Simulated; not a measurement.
# Gd2O2S, PBE +U: a self-consistent calculation at fixed positions

Program: an electronic-structure code (development build), plane waves with its own PAW datasets. The cell matches entry 4004083 of the Crystallography Open Database, at 0.982 times its volume per atom.

## Input

Lengths are in Å, energies in eV and positions fractional. Keys for the starting density, mixing and convergence are left out.

```yaml
crystal:
  lattice:
    - [3.830416, 0.0, 0.0]
    - [-1.915208, 3.317239, 0.0]
    - [0.0, 0.0, 6.626366]
  atoms:
    - { symbol: Gd, position: [0.33333, 0.66666, 0.2783] }
    - { symbol: Gd, position: [0.66666, 0.33333, 0.7217] }
    - { symbol: O, position: [0.33333, 0.66666, 0.642] }
    - { symbol: O, position: [0.66666, 0.33333, 0.358] }
    - { symbol: S, position: [0.0, 0.0, 0.0] }
kpoints:
  mp_grid: { grid: [5, 5, 3], shift: [0.0, 0.0, 0.0] }
magnetization:
  spin_polarized: false
scf:
  occupations: { method: fermi_dirac }
hamiltonian:
  pseudopotentials: { kind: paw }
  xc: pbe
  hubbard:
    projectors: all-electron-ortho-atomic
    sites: [{ species: Gd, l: f, u_eff: 3.18 }]
basis:
  ecutwfc: 420
```

## Result

- Free energy: -20693.7337 eV per cell, -4138.7467 eV per atom (its zero depends on the PAW datasets)
- Energy extrapolated to zero smearing: -20693.6267 eV per cell
- Valence electrons: 54
- k-points at the start of the run: 38 (the crystal's symmetry wasn't imposed)
- Spin: not polarised

Electrons near each atom are the smooth valence density's integral over a sphere (radii in Å: Gd 1.40, O 0.95, S 1.32). The spheres may overlap, only waves up to 11 Å⁻¹ are summed, and the values aren't ionic charges.

| Atom | Electrons |
|---|---|
| Gd 1 | 15.88 |
| Gd 2 | 15.88 |
| O 3 | 5.70 |
| O 4 | 5.70 |
| S 5 | 5.42 |

Eigenvalues of the Hubbard occupation matrices (for one spin):

- Gd 1 4f: 0.01 0.02 0.02 0.60 0.99 0.99 1.00
- Gd 2 4f: 0.01 0.02 0.02 0.60 0.99 0.99 1.00

Long-wave Fourier components of the smooth valence density, as its integral over the cell times exp(-iG·r), in electrons:

| h k l | d, Å | Re | Im |
|---|---|---|---|
| 0 0 1 | 6.626 | -7.53 | 0.00 |
| 0 1 0 | 3.317 | -13.1 | 0.00 |
| 1 0 0 | 3.317 | -13.1 | 0.00 |
| 1 -1 0 | 3.317 | -13.1 | 0.00 |
| 0 0 2 | 3.313 | -20.2 | 0.00 |
| 0 1 1 | 2.966 | 19.0 | 0.00 |
| 0 1 -1 | 2.966 | -4.25 | 0.00 |
| 1 0 1 | 2.966 | -4.25 | 0.00 |
| 1 0 -1 | 2.966 | 19.0 | 0.00 |
| 1 -1 1 | 2.966 | 19.0 | 0.00 |
| 1 -1 -1 | 2.966 | -4.25 | 0.00 |
| 0 1 2 | 2.344 | 11.2 | 0.00 |
| 0 1 -2 | 2.344 | 8.62 | 0.00 |
| 1 0 2 | 2.344 | 8.62 | 0.00 |

This state isn't known to be the ground state.
